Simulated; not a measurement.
# O3BTb, r2SCAN: a self-consistent calculation at fixed positions

Program: an electronic-structure code (development build), plane waves with its own PAW datasets. The cell is a known structure type with other elements put in, at an estimated volume. It was generated, and needn't be a real material.

## Input

Lengths are in Å, energies in eV and positions fractional. Keys for the starting density, mixing and convergence are left out.

```yaml
crystal:
  lattice:
    - [3.877901, 0.0, 0.0]
    - [0.0, 3.877901, 0.0]
    - [0.0, 0.0, 3.877901]
  atoms:
    - { symbol: O, position: [0.0, 0.5, 0.5] }
    - { symbol: O, position: [0.5, 0.0, 0.5] }
    - { symbol: O, position: [0.5, 0.5, 0.0] }
    - { symbol: B, position: [0.5, 0.5, 0.5] }
    - { symbol: Tb, position: [0.0, 0.0, 0.0] }
kpoints:
  mp_grid: { grid: [5, 5, 5], shift: [0.5, 0.5, 0.5] }
magnetization:
  spin_polarized: false
scf:
  occupations: { method: fermi_dirac }
  lower_state_search: standard
hamiltonian:
  pseudopotentials: { kind: paw }
  xc: r2scan
basis:
  ecutwfc: 500
```

## Result

- Free energy: -11814.9402 eV per cell, -2362.9880 eV per atom (its zero depends on the PAW datasets)
- Energy extrapolated to zero smearing: -11814.9357 eV per cell
- Valence electrons: 40
- k-points at the start of the run: 63 (the crystal's symmetry wasn't imposed)
- Spin: not polarised

Electrons near each atom are the smooth valence density's integral over a sphere (radii in Å: O 0.95, B 1.15, Tb 1.40). The spheres may overlap, only waves up to 11 Å⁻¹ are summed, and the values aren't ionic charges.

| Atom | Electrons |
|---|---|
| O 1 | 5.59 |
| O 2 | 5.59 |
| O 3 | 5.59 |
| B 4 | 2.18 |
| Tb 5 | 16.45 |

Long-wave Fourier components of the smooth valence density, as the integral over the cell of the density times exp(-iG·r), in electrons:

| h k l | d, Å | Re | Im |
|---|---|---|---|
| 0 0 1 | 3.878 | 6.93 | 0.00 |
| 0 1 0 | 3.878 | 6.93 | 0.00 |
| 1 0 0 | 3.878 | 6.93 | 0.00 |
| 0 1 1 | 2.742 | 7.28 | 0.00 |
| 0 1 -1 | 2.742 | 7.28 | 0.00 |
| 1 0 1 | 2.742 | 7.28 | 0.00 |
| 1 0 -1 | 2.742 | 7.28 | 0.00 |
| 1 1 0 | 2.742 | 7.28 | 0.00 |
| 1 -1 0 | 2.742 | 7.28 | 0.00 |
| 1 1 1 | 2.239 | 18.8 | 0.00 |
| 1 1 -1 | 2.239 | 18.8 | 0.00 |
| 1 -1 1 | 2.239 | 18.8 | 0.00 |
| 1 -1 -1 | 2.239 | 18.8 | 0.00 |
| 0 0 2 | 1.939 | 16.1 | 0.00 |

This state isn't known to be the ground state. Spin polarisation was switched off, and a magnetic state may lie much lower.
